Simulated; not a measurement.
# CaB6, r2SCAN: a self-consistent calculation at fixed positions

Program: an electronic-structure code (development build), plane waves with its own PAW datasets. The cell matches entry 1010302 of the Crystallography Open Database, at 1.008 times its volume per atom.

## Input

Lengths are in Å, energies in eV and positions fractional. Keys for the starting density, mixing and convergence are left out.

```yaml
crystal:
  lattice:
    - [4.160424, 0.0, 0.0]
    - [0.0, 4.160424, 0.0]
    - [0.0, 0.0, 4.160424]
  atoms:
    - { symbol: Ca, position: [0.0, 0.0, 0.0] }
    - { symbol: B, position: [0.5, 0.5, 0.2] }
    - { symbol: B, position: [0.5, 0.5, 0.8] }
    - { symbol: B, position: [0.2, 0.5, 0.5] }
    - { symbol: B, position: [0.8, 0.5, 0.5] }
    - { symbol: B, position: [0.5, 0.2, 0.5] }
    - { symbol: B, position: [0.5, 0.8, 0.5] }
kpoints:
  mp_grid: { grid: [4, 4, 4], shift: [0.5, 0.5, 0.5] }
magnetization:
  spin_polarized: false
scf:
  occupations: { method: fermi_dirac, width: 0.0703 }
  lower_state_search: "off"
hamiltonian:
  pseudopotentials: { kind: paw }
  xc: r2scan
basis:
  ecutwfc: 500
```

## Result

- Free energy: -2764.3664 eV per cell, -394.9095 eV per atom (its zero depends on the PAW datasets)
- Energy extrapolated to zero smearing: -2764.3664 eV per cell
- Valence electrons: 28
- k-points at the start of the run: 4
- Spin: not polarised

Electrons near each atom are the smooth valence density's integral over a sphere (radii in Å: Ca 1.40, B 1.15). The spheres may overlap, only waves up to 11 Å⁻¹ are summed, and the values aren't ionic charges.

| Atom | Electrons |
|---|---|
| Ca 1 | 8.32 |
| B 2 | 3.55 |
| B 3 | 3.55 |
| B 4 | 3.55 |
| B 5 | 3.55 |
| B 6 | 3.55 |
| B 7 | 3.55 |

Long-wave Fourier components of the smooth valence density, as its integral over the cell times exp(-iG·r), in electrons:

| h k l | d, Å | Re | Im |
|---|---|---|---|
| 0 1 1 | 2.942 | 6.49 | 0.00 |
| 0 1 -1 | 2.942 | 6.49 | 0.00 |
| 1 0 1 | 2.942 | 6.49 | 0.00 |
| 1 0 -1 | 2.942 | 6.49 | 0.00 |
| 1 1 0 | 2.942 | 6.49 | 0.00 |
| 1 -1 0 | 2.942 | 6.49 | 0.00 |
| 1 1 1 | 2.402 | 6.36 | 0.00 |
| 1 1 -1 | 2.402 | 6.36 | 0.00 |
| 1 -1 1 | 2.402 | 6.36 | 0.00 |
| 1 -1 -1 | 2.402 | 6.36 | 0.00 |
| 0 0 2 | 2.080 | 5.22 | 0.00 |
| 0 2 0 | 2.080 | 5.22 | 0.00 |
| 2 0 0 | 2.080 | 5.22 | 0.00 |
| 0 1 2 | 1.861 | 3.22 | 0.00 |

This state isn't known to be the ground state.
